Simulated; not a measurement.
# Rh4Sb12, a composed functional: a self-consistent calculation at fixed positions

Program: an electronic-structure code (development build), plane waves with its own PAW datasets. The cell is a slab in vacuum. It was generated, and needn't be a real material.

## Input

Lengths are in Å, energies in eV and positions fractional. Keys for the starting density, mixing and convergence are left out.

```yaml
crystal:
  lattice:
    - [7.824335, 0.0, 0.0]
    - [2.610271, -7.375034, 0.0]
    - [0.0, 0.0, 22.46885492]
  atoms:
    - { symbol: Rh, position: [0.883777, 0.38494, 0.42769934] }
    - { symbol: Rh, position: [0.380387, 0.885284, 0.42940835] }
    - { symbol: Rh, position: [0.121661, 0.631496, 0.57458159] }
    - { symbol: Rh, position: [0.630232, 0.136548, 0.56585966] }
    - { symbol: Sb, position: [0.800242, 0.1172, 0.37830143] }
    - { symbol: Sb, position: [0.646315, 0.966, 0.47244105] }
    - { symbol: Sb, position: [0.942774, 0.649898, 0.47477672] }
    - { symbol: Sb, position: [0.100674, 0.808939, 0.38040632] }
    - { symbol: Sb, position: [0.368407, 0.041111, 0.61277112] }
    - { symbol: Sb, position: [0.048551, 0.35976, 0.61052472] }
    - { symbol: Sb, position: [0.889027, 0.215445, 0.52231232] }
    - { symbol: Sb, position: [0.214109, 0.904945, 0.52825721] }
    - { symbol: Sb, position: [0.237337, 0.235895, 0.42266243] }
    - { symbol: Sb, position: [0.395766, 0.393295, 0.51400648] }
    - { symbol: Sb, position: [0.51593, 0.538032, 0.42875136] }
    - { symbol: Sb, position: [0.883619, 0.871628, 0.62169857] }
kpoints:
  mp_grid: { grid: [3, 3, 1], shift: [0.5, 0.5, 0.0] }
magnetization:
  spin_polarized: false
scf:
  occupations: { method: fermi_dirac }
  lower_state_search: "off"
hamiltonian:
  pseudopotentials: { kind: paw }
  xc: { exchange: { b88: 0.44, rpbe: 0.56 }, correlation: pbe }
efield:
  axis: 3
  dipole_correction: true
basis:
  ecutwfc: 420
```

## Result

- Free energy: -103638.0638 eV per cell, -6477.3790 eV per atom (its zero depends on the PAW datasets)
- Energy extrapolated to zero smearing: -103637.9030 eV per cell
- Valence electrons: 248
- k-points at the start of the run: 5
- Spin: not polarised

Electrons near each atom are the smooth valence density's integral over a sphere (radii in Å: Rh 1.40, Sb 1.40). The spheres may overlap, only waves up to 11 Å⁻¹ are summed, and the values aren't ionic charges.

| Atom | Electrons |
|---|---|
| Rh 1 | 16.47 |
| Rh 2 | 16.47 |
| Rh 3 | 16.51 |
| Rh 4 | 16.58 |
| Sb 5 | 13.12 |
| Sb 6 | 13.27 |
| Sb 7 | 13.21 |
| Sb 8 | 13.09 |
| Sb 9 | 13.17 |
| Sb 10 | 13.16 |
| Sb 11 | 13.28 |
| Sb 12 | 13.22 |
| Sb 13 | 13.10 |
| Sb 14 | 13.33 |
| Sb 15 | 13.21 |
| Sb 16 | 13.12 |

Long-wave Fourier components of the smooth valence density, as its integral over the cell times exp(-iG·r), in electrons:

| h k l | d, Å | Re | Im |
|---|---|---|---|
| 0 0 1 | 22.469 | -215 | -3.47 |
| 0 0 2 | 11.234 | 133 | 7.29 |
| 0 0 3 | 7.490 | -39.8 | -11.1 |
| 1 0 0 | 7.376 | 24.4 | -9.19 |
| 0 1 0 | 7.375 | 25.1 | -11.5 |
| 1 0 1 | 7.008 | -12.0 | 13.4 |
| 1 0 -1 | 7.008 | -22.5 | 2.91 |
| 0 1 1 | 7.007 | -15.8 | 14.9 |
| 0 1 -1 | 7.007 | -20.8 | 6.60 |
| 1 1 0 | 6.389 | 1.13 | 17.4 |
| 1 0 2 | 6.166 | -7.86 | -14.5 |
| 1 0 -2 | 6.166 | 8.67 | 4.65 |
| 0 1 2 | 6.165 | -2.20 | -16.3 |
| 0 1 -2 | 6.165 | 7.28 | -0.77 |

This state isn't known to be the ground state.
